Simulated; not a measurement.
# CeAs7, a composed functional: a self-consistent calculation at fixed positions

Program: an electronic-structure code (development build), plane waves with its own PAW datasets. The cell is a known structure type with other elements put in, then strained and with its atoms displaced. It was generated, and needn't be a real material.

## Input

Lengths are in Å, energies in eV and positions fractional. Keys for the starting density, mixing and convergence are left out.

```yaml
crystal:
  lattice:
    - [4.288726, 2.467098, 2.747776]
    - [-4.307374, 2.436732, 2.802598]
    - [-0.035622, -4.857316, 2.734485]
  atoms:
    - { symbol: Ce, position: [0.509048, 0.497024, 0.492442] }
    - { symbol: As, position: [0.020956, 0.981504, 0.983984] }
    - { symbol: As, position: [0.257144, 0.211665, 0.894054] }
    - { symbol: As, position: [0.908114, 0.254675, 0.22172] }
    - { symbol: As, position: [0.223869, 0.916792, 0.293924] }
    - { symbol: As, position: [0.738684, 0.766913, 0.047645] }
    - { symbol: As, position: [0.093075, 0.698191, 0.763728] }
    - { symbol: As, position: [0.76181, 0.054912, 0.712881] }
kpoints:
  mp_grid: { grid: [3, 3, 4], shift: [0.0, 0.5, 0.0] }
magnetization:
  spin_polarized: false
scf:
  occupations: { method: fermi_dirac }
  lower_state_search: standard
hamiltonian:
  pseudopotentials: { kind: paw }
  xc: { exchange: r2scan, correlation: pbesol }
basis:
  ecutwfc: 500
```

## Result

- Free energy: -40676.6865 eV per cell, -5084.5858 eV per atom (its zero depends on the PAW datasets)
- Energy extrapolated to zero smearing: -40676.5571 eV per cell
- Valence electrons: 117
- k-points at the start of the run: 19
- Spin: not polarised

Electrons near each atom are the smooth valence density's integral over a sphere (radii in Å: Ce 1.40, As 1.40). The spheres may overlap, only waves up to 11 Å⁻¹ are summed, and the values aren't ionic charges.

| Atom | Electrons |
|---|---|
| Ce 1 | 9.16 |
| As 2 | 17.33 |
| As 3 | 14.73 |
| As 4 | 14.24 |
| As 5 | 14.41 |
| As 6 | 14.60 |
| As 7 | 14.44 |
| As 8 | 14.38 |

Long-wave Fourier components of the smooth valence density, as its integral over the cell times exp(-iG·r), in electrons:

| h k l | d, Å | Re | Im |
|---|---|---|---|
| 0 1 0 | 5.560 | 28.0 | 3.09 |
| 1 0 0 | 5.517 | 27.8 | -1.21 |
| 0 0 1 | 5.450 | 24.0 | 5.41 |
| 1 -1 0 | 4.298 | 18.3 | -1.96 |
| 1 0 -1 | 4.252 | 18.4 | 0.58 |
| 0 1 -1 | 4.226 | 19.3 | 1.50 |
| 0 1 1 | 3.627 | 12.0 | 2.03 |
| 1 1 0 | 3.621 | 15.1 | 0.66 |
| 1 0 1 | 3.587 | 18.4 | 1.45 |
| 1 -1 -1 | 3.398 | 25.2 | -4.00 |
| 1 1 -1 | 3.357 | 20.8 | 5.62 |
| 1 -1 1 | 3.352 | 21.4 | 1.04 |
| 0 2 0 | 2.780 | -9.70 | -3.14 |
| 1 1 1 | 2.761 | -43.4 | -8.40 |

This state isn't known to be the ground state.
